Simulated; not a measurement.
# Si2Ni2Te, r2SCAN: a self-consistent calculation at fixed positions

Program: an electronic-structure code (development build), plane waves with its own PAW datasets. The cell is a known structure type with other elements put in, then strained and with its atoms displaced. It was generated, and needn't be a real material.

## Input

Lengths are in Å, energies in eV and positions fractional. Keys for the starting density, mixing and convergence are left out.

```yaml
crystal:
  lattice:
    - [-0.001038, 4.005905, 0.029289]
    - [3.932976, -0.001038, -0.035837]
    - [2.009192, 1.967107, -4.958811]
  atoms:
    - { symbol: Si, position: [0.345523, 0.386257, 0.266827] }
    - { symbol: Si, position: [0.61103, 0.629815, 0.750974] }
    - { symbol: Ni, position: [0.723962, 0.243219, 0.515685] }
    - { symbol: Ni, position: [0.251856, 0.754359, 0.530502] }
    - { symbol: Te, position: [0.018811, 0.02044, 0.989685] }
kpoints:
  mp_grid: { grid: [5, 5, 4], shift: [0.0, 0.0, 0.0] }
magnetization:
  spin_polarized: false
scf:
  occupations: { method: tetrahedron }
  lower_state_search: "off"
hamiltonian:
  pseudopotentials: { kind: paw }
  xc: r2scan
basis:
  ecutwfc: 500
```

## Result

- Free energy: -19962.9535 eV per cell, -3992.5907 eV per atom (its zero depends on the PAW datasets)
- Valence electrons: 60
- k-points at the start of the run: 51
- Spin: not polarised

Electrons near each atom are the smooth valence density's integral over a sphere (radii in Å: Si 1.40, Ni 1.38, Te 1.40). The spheres may overlap, only waves up to 11 Å⁻¹ are summed, and the values aren't ionic charges.

| Atom | Electrons |
|---|---|
| Si 1 | 3.47 |
| Si 2 | 3.71 |
| Ni 3 | 17.91 |
| Ni 4 | 17.93 |
| Te 5 | 13.99 |

Long-wave Fourier components of the smooth valence density, as its integral over the cell times exp(-iG·r), in electrons:

| h k l | d, Å | Re | Im |
|---|---|---|---|
| 0 0 1 | 4.955 | -19.3 | 5.48 |
| 1 0 0 | 3.732 | 5.98 | -1.81 |
| 1 0 1 | 3.695 | 12.5 | -1.06 |
| 0 1 1 | 3.678 | 6.25 | -0.13 |
| 0 1 0 | 3.633 | 9.39 | -1.25 |
| 1 -1 0 | 2.807 | -15.8 | -1.36 |
| 1 1 1 | 2.806 | -15.6 | 0.08 |
| 1 0 -1 | 2.567 | 9.82 | -1.04 |
| 0 1 2 | 2.552 | 11.9 | -1.04 |
| 1 0 2 | 2.530 | 4.35 | 1.08 |
| 0 1 -1 | 2.507 | 8.74 | -1.46 |
| 0 0 2 | 2.477 | 30.2 | -5.89 |
| 1 -1 -1 | 2.466 | 31.5 | 4.71 |
| 1 1 2 | 2.444 | 30.7 | -5.78 |

This state isn't known to be the ground state.
